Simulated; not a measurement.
# Mg2In2, a composed functional: a self-consistent calculation at fixed positions

Program: an electronic-structure code (development build), plane waves with its own PAW datasets. The cell is strained, with displaced atoms. It was generated, and needn't be a real material.

## Input

Lengths are in Å, energies in eV and positions fractional. Keys for the starting density, mixing and convergence are left out.

```yaml
crystal:
  lattice:
    - [4.588554, -0.001343, -0.001575]
    - [-0.001343, 4.587403, -0.000938]
    - [-0.00151, -0.000899, 4.401978]
  atoms:
    - { symbol: Mg, position: [0.000266, 0.488873, 0.49025] }
    - { symbol: Mg, position: [0.485343, 0.983397, 0.498252] }
    - { symbol: In, position: [0.000965, 0.990755, 0.007694] }
    - { symbol: In, position: [0.517694, 0.502104, 0.994032] }
kpoints:
  mp_grid: { grid: [4, 4, 4], shift: [0.0, 0.0, 0.0] }
magnetization:
  spin_polarized: false
scf:
  occupations: { method: fermi_dirac }
  lower_state_search: "off"
hamiltonian:
  pseudopotentials: { kind: paw }
  xc: { exchange: r2scan, correlation: pbe }
basis:
  ecutwfc: 500
```

## Result

- Free energy: -15075.9822 eV per cell, -3768.9956 eV per atom (its zero depends on the PAW datasets)
- Energy extrapolated to zero smearing: -15075.9458 eV per cell
- Valence electrons: 46
- k-points at the start of the run: 36
- Spin: not polarised

Electrons near each atom are the smooth valence density's integral over a sphere (radii in Å: Mg 1.40, In 1.40). The spheres may overlap, only waves up to 11 Å⁻¹ are summed, and the values aren't ionic charges.

| Atom | Electrons |
|---|---|
| Mg 1 | 8.81 |
| Mg 2 | 8.81 |
| In 3 | 11.46 |
| In 4 | 11.46 |

Long-wave Fourier components of the smooth valence density, as the integral over the cell of the density times exp(-iG·r), in electrons:

| h k l | d, Å | Re | Im |
|---|---|---|---|
| 1 0 0 | 4.589 | 0.10 | 0.27 |
| 0 1 0 | 4.587 | -0.04 | 1.00 |
| 0 0 1 | 4.402 | 3.30 | -0.70 |
| 1 -1 0 | 3.245 | 1.62 | -0.71 |
| 1 1 0 | 3.243 | 1.74 | -2.52 |
| 1 0 -1 | 3.178 | 0.07 | 2.57 |
| 0 1 -1 | 3.177 | 0.00 | 0.63 |
| 1 0 1 | 3.175 | -0.02 | 0.46 |
| 1 -1 -1 | 2.612 | 26.2 | -2.02 |
| 1 1 -1 | 2.612 | 26.1 | 0.87 |
| 1 -1 1 | 2.612 | 26.3 | -1.21 |
| 1 1 1 | 2.610 | 26.1 | 1.67 |
| 2 0 0 | 2.294 | 23.5 | -0.20 |
| 0 2 0 | 2.294 | 23.5 | 2.65 |

This state isn't known to be the ground state.
